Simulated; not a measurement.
# Au4Pb2P4, PBE: a self-consistent calculation at fixed positions

Program: an electronic-structure code (development build), plane waves with its own PAW datasets. The cell is strained, with displaced atoms. It was generated, and needn't be a real material.

## Input

Lengths are in Å, energies in eV and positions fractional. Keys for the starting density, mixing and convergence are left out.

```yaml
crystal:
  lattice:
    - [3.173614, -0.006026, 0.007495]
    - [1.597393, -5.609679, 0.005526]
    - [-0.025982, 0.003509, -10.976062]
  atoms:
    - { symbol: Au, position: [0.252315, 0.554217, 0.751633] }
    - { symbol: Au, position: [0.715685, 0.504521, 0.260771] }
    - { symbol: Au, position: [0.999526, 0.97776, 0.0107] }
    - { symbol: Au, position: [0.021516, 0.98664, 0.504981] }
    - { symbol: Pb, position: [0.49868, 0.047256, 0.735674] }
    - { symbol: Pb, position: [0.594631, 0.940829, 0.254226] }
    - { symbol: P, position: [0.204458, 0.599138, 0.941066] }
    - { symbol: P, position: [0.772565, 0.400224, 0.470221] }
    - { symbol: P, position: [0.867293, 0.39688, 0.058258] }
    - { symbol: P, position: [0.192689, 0.601308, 0.555447] }
kpoints:
  mp_grid: { grid: [6, 3, 2], shift: [0.0, 0.0, 0.0] }
magnetization:
  spin_polarized: false
scf:
  occupations: { method: fermi_dirac }
  lower_state_search: "off"
hamiltonian:
  pseudopotentials: { kind: paw }
  xc: pbe
basis:
  ecutwfc: 420
```

## Result

- Free energy: -79431.9046 eV per cell, -7943.1905 eV per atom (its zero depends on the PAW datasets)
- Energy extrapolated to zero smearing: -79431.8580 eV per cell
- Valence electrons: 124
- k-points at the start of the run: 20
- Spin: not polarised

Electrons near each atom are the smooth valence density's integral over a sphere (radii in Å: Au 1.40, Pb 1.40, P 1.39). The spheres may overlap, only waves up to 11 Å⁻¹ are summed, and the values aren't ionic charges.

| Atom | Electrons |
|---|---|
| Au 1 | 18.37 |
| Au 2 | 18.12 |
| Au 3 | 18.00 |
| Au 4 | 18.10 |
| Pb 5 | 12.02 |
| Pb 6 | 12.13 |
| P 7 | 5.39 |
| P 8 | 5.12 |
| P 9 | 4.83 |
| P 10 | 5.54 |

Long-wave Fourier components of the smooth valence density, as its integral over the cell times exp(-iG·r), in electrons:

| h k l | d, Å | Re | Im |
|---|---|---|---|
| 0 0 1 | 10.976 | -2.85 | 0.06 |
| 0 1 0 | 5.607 | 10.2 | 10.4 |
| 0 0 2 | 5.488 | -10.7 | -3.05 |
| 0 1 -1 | 4.994 | -0.12 | 0.97 |
| 0 1 1 | 4.992 | -0.38 | 1.15 |
| 0 1 -2 | 3.923 | 31.8 | 2.58 |
| 0 1 2 | 3.921 | 29.7 | -8.48 |
| 0 0 3 | 3.659 | 4.15 | -0.56 |
| 0 1 -3 | 3.065 | 5.26 | 2.69 |
| 0 1 3 | 3.063 | -3.54 | -1.61 |
| 1 1 0 | 3.057 | 17.1 | 4.43 |
| 1 0 0 | 3.051 | 9.66 | 2.04 |
| 1 1 -1 | 2.948 | 24.2 | 0.83 |
| 1 0 -1 | 2.942 | -27.0 | -0.50 |

This state isn't known to be the ground state.
